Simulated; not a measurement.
# WBa2ZnO6, r2SCAN: a self-consistent calculation at fixed positions

Program: an electronic-structure code (development build), plane waves with its own PAW datasets. The cell is strained, with displaced atoms. It was generated, and needn't be a real material.

## Input

Lengths are in Å, energies in eV and positions fractional. Keys for the starting density, mixing and convergence are left out.

```yaml
crystal:
  lattice:
    - [-0.083796, 4.0287, 4.095837]
    - [3.997512, -0.048123, 4.060165]
    - [3.922384, 3.917899, 0.027005]
  atoms:
    - { symbol: W, position: [0.005236, 0.002647, 0.994737] }
    - { symbol: Ba, position: [0.242031, 0.251392, 0.254331] }
    - { symbol: Ba, position: [0.740379, 0.76258, 0.756436] }
    - { symbol: Zn, position: [0.49071, 0.503146, 0.502648] }
    - { symbol: O, position: [0.764726, 0.225095, 0.225581] }
    - { symbol: O, position: [0.22003, 0.770915, 0.227236] }
    - { symbol: O, position: [0.209977, 0.784227, 0.776446] }
    - { symbol: O, position: [0.771727, 0.230724, 0.777953] }
    - { symbol: O, position: [0.216529, 0.236888, 0.783809] }
    - { symbol: O, position: [0.777997, 0.785968, 0.226936] }
kpoints:
  mp_grid: { grid: [4, 4, 4], shift: [0.0, 0.0, 0.5] }
magnetization:
  spin_polarized: false
scf:
  occupations: { method: fermi_dirac }
  lower_state_search: "off"
hamiltonian:
  pseudopotentials: { kind: paw }
  xc: r2scan
basis:
  ecutwfc: 500
```

## Result

- Free energy: -29072.3174 eV per cell, -2907.2317 eV per atom (its zero depends on the PAW datasets)
- Energy extrapolated to zero smearing: -29072.3174 eV per cell
- Valence electrons: 82
- k-points at the start of the run: 32
- Spin: not polarised

Electrons near each atom are the smooth valence density's integral over a sphere (radii in Å: W 1.40, Ba 1.40, Zn 1.40, O 0.95). The spheres may overlap, only waves up to 11 Å⁻¹ are summed, and the values aren't ionic charges.

| Atom | Electrons |
|---|---|
| W 1 | 15.17 |
| Ba 2 | 7.41 |
| Ba 3 | 7.41 |
| Zn 4 | 11.09 |
| O 5 | 5.87 |
| O 6 | 5.89 |
| O 7 | 5.93 |
| O 8 | 5.88 |
| O 9 | 5.88 |
| O 10 | 5.87 |

Long-wave Fourier components of the smooth valence density, as its integral over the cell times exp(-iG·r), in electrons:

| h k l | d, Å | Re | Im |
|---|---|---|---|
| 1 0 0 | 4.732 | 5.85 | -0.62 |
| 0 1 0 | 4.677 | 5.63 | -0.21 |
| 1 1 1 | 4.601 | 5.45 | -0.45 |
| 0 0 1 | 4.560 | 5.50 | 0.34 |
| 1 1 0 | 4.064 | 19.3 | 1.07 |
| 0 1 1 | 3.999 | 19.3 | -0.35 |
| 1 0 1 | 3.995 | 19.2 | 0.67 |
| 1 -1 0 | 2.884 | 13.4 | 0.77 |
| 2 1 1 | 2.871 | 13.5 | 1.96 |
| 1 0 -1 | 2.853 | 13.3 | -0.05 |
| 1 2 1 | 2.848 | 13.3 | 0.60 |
| 0 1 -1 | 2.827 | 12.9 | -0.40 |
| 1 1 2 | 2.772 | 12.7 | -1.44 |
| 2 1 0 | 2.464 | -3.28 | -0.84 |

This state isn't known to be the ground state.
